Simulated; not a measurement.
# Cr3CePd2, r2SCAN: a self-consistent calculation at fixed positions

Program: an electronic-structure code (development build), plane waves with its own PAW datasets. The cell is a known structure type with other elements put in, at an estimated volume. It was generated, and needn't be a real material.

## Input

Lengths are in Å, energies in eV and positions fractional. Keys for the starting density, mixing and convergence are left out.

```yaml
crystal:
  lattice:
    - [5.2908847, 0.0, 0.0]
    - [-2.64544235, 4.58204323, 0.0]
    - [0.0, 0.0, 4.08832697]
  atoms:
    - { symbol: Cr, position: [0.5, 0.0, 0.5] }
    - { symbol: Cr, position: [0.5, 0.5, 0.5] }
    - { symbol: Cr, position: [0.0, 0.5, 0.5] }
    - { symbol: Ce, position: [0.0, 0.0, 0.0] }
    - { symbol: Pd, position: [0.3333, 0.6667, 0.0] }
    - { symbol: Pd, position: [0.6666, 0.3333, 0.0] }
kpoints:
  mp_grid: { grid: [4, 4, 5], shift: [0.0, 0.0, 0.0] }
magnetization:
  spin_polarized: false
scf:
  occupations: { method: fermi_dirac, width: 0.0576 }
  lower_state_search: standard
hamiltonian:
  pseudopotentials: { kind: paw }
  xc: r2scan
basis:
  ecutwfc: 500
```

## Result

- Free energy: -30706.3991 eV per cell, -5117.7332 eV per atom (its zero depends on the PAW datasets)
- Energy extrapolated to zero smearing: -30706.3245 eV per cell
- Valence electrons: 90
- k-points at the start of the run: 21
- Spin: not polarised

Electrons near each atom are the smooth valence density's integral over a sphere (radii in Å: Cr 1.40, Ce 1.40, Pd 1.40). The spheres may overlap, only waves up to 11 Å⁻¹ are summed, and the values aren't ionic charges.

| Atom | Electrons |
|---|---|
| Cr 1 | 13.53 |
| Cr 2 | 13.53 |
| Cr 3 | 13.53 |
| Ce 4 | 9.31 |
| Pd 5 | 17.66 |
| Pd 6 | 17.66 |

Long-wave Fourier components of the smooth valence density, as its integral over the cell times exp(-iG·r), in electrons:

| h k l | d, Å | Re | Im |
|---|---|---|---|
| 0 1 0 | 4.582 | -18.7 | 0.00 |
| 1 0 0 | 4.582 | -18.7 | 0.00 |
| 1 -1 0 | 4.582 | -18.7 | 0.00 |
| 0 0 1 | 4.088 | 1.78 | 0.00 |
| 0 1 1 | 3.051 | 2.30 | 0.00 |
| 0 1 -1 | 3.051 | 2.30 | 0.00 |
| 1 0 1 | 3.051 | 2.30 | 0.00 |
| 1 0 -1 | 3.051 | 2.30 | 0.00 |
| 1 -1 1 | 3.051 | 2.30 | 0.00 |
| 1 -1 -1 | 3.051 | 2.30 | 0.00 |
| 1 1 0 | 2.645 | 15.8 | 0.01 |
| 1 -2 0 | 2.645 | 15.8 | 0.01 |
| 2 -1 0 | 2.645 | 15.8 | 0.01 |
| 0 2 0 | 2.291 | 16.0 | 0.00 |

This state isn't known to be the ground state.
